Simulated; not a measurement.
# Ti2O4, LDA with spin-orbit coupling: a self-consistent calculation at fixed positions

Program: an electronic-structure code (development build), plane waves with its own PAW datasets. The cell is strained, with displaced atoms. It was generated, and needn't be a real material.

## Input

Lengths are in Å, energies in eV and positions fractional. Keys for the starting density, mixing and convergence are left out.

```yaml
crystal:
  lattice:
    - [-1.86380686, 1.8590704, 4.85238502]
    - [1.96789995, -1.93789384, 4.92509002]
    - [1.87536837, 1.94945535, -4.88371547]
  atoms:
    - { symbol: Ti, position: [0.98385801, 0.98974156, 0.98653393], spin: 1, spin_axis: [0.33592, 0.34919, -0.87477] }
    - { symbol: Ti, position: [0.75684561, 0.22496811, 0.49132034], spin: 1, spin_axis: [0.33592, 0.34919, -0.87477] }
    - { symbol: O, position: [0.17278659, 0.18436465, 0.00065053] }
    - { symbol: O, position: [0.91817088, 0.42032406, 0.49044491] }
    - { symbol: O, position: [0.55566451, 0.10981824, 0.52252398] }
    - { symbol: O, position: [0.82324101, 0.82354693, 0.99597384] }
kpoints:
  mp_grid: { grid: [5, 5, 7], shift: [0.5, 0.5, 0.0] }
magnetization:
  noncollinear: true
  spin_orbit: true
scf:
  occupations: { method: methfessel_paxton, width: 0.046 }
hamiltonian:
  pseudopotentials: { kind: paw_fr }
  xc: lda
basis:
  ecutwfc: 420
```

## Result

- Free energy: -7126.7807 eV per cell, -1187.7968 eV per atom (its zero depends on the PAW datasets)
- Energy extrapolated to zero smearing: -7126.7807 eV per cell
- Valence electrons: 48
- k-points at the start of the run: 175
- Spin: spinor wavefunctions, with every site's spin moment under 0.01 μB

Electrons near each atom are the smooth valence density's integral over a sphere (radii in Å: Ti 1.40, O 0.95). The spheres may overlap, only waves up to 11 Å⁻¹ are summed, and the values aren't ionic charges.

| Atom | Electrons |
|---|---|
| Ti 1 | 12.71 |
| Ti 2 | 12.65 |
| O 3 | 5.79 |
| O 4 | 5.81 |
| O 5 | 5.82 |
| O 6 | 5.88 |

Long-wave Fourier components of the smooth valence density, as its integral over the cell times exp(-iG·r), in electrons:

| h k l | d, Å | Re | Im |
|---|---|---|---|
| 1 1 -1 | 4.887 | -0.03 | 0.54 |
| 0 1 0 | 3.603 | 13.0 | -13.2 |
| 0 1 -1 | 3.568 | 11.8 | 12.4 |
| 1 0 -1 | 3.550 | 12.2 | -11.0 |
| 1 0 0 | 3.529 | 12.5 | 12.9 |
| 0 0 1 | 2.713 | 0.04 | 0.62 |
| 1 -1 0 | 2.696 | 0.36 | 0.43 |
| 1 2 -1 | 2.512 | -3.48 | -0.59 |
| 1 2 -2 | 2.496 | -0.40 | 2.58 |
| 2 1 -2 | 2.459 | -0.31 | -0.50 |
| 2 1 -1 | 2.456 | -2.42 | 2.67 |
| 2 2 -2 | 2.444 | 7.52 | 1.64 |
| 0 2 -1 | 2.388 | 3.47 | 2.60 |
| 1 1 0 | 2.376 | 3.23 | 1.75 |

This state isn't known to be the ground state.
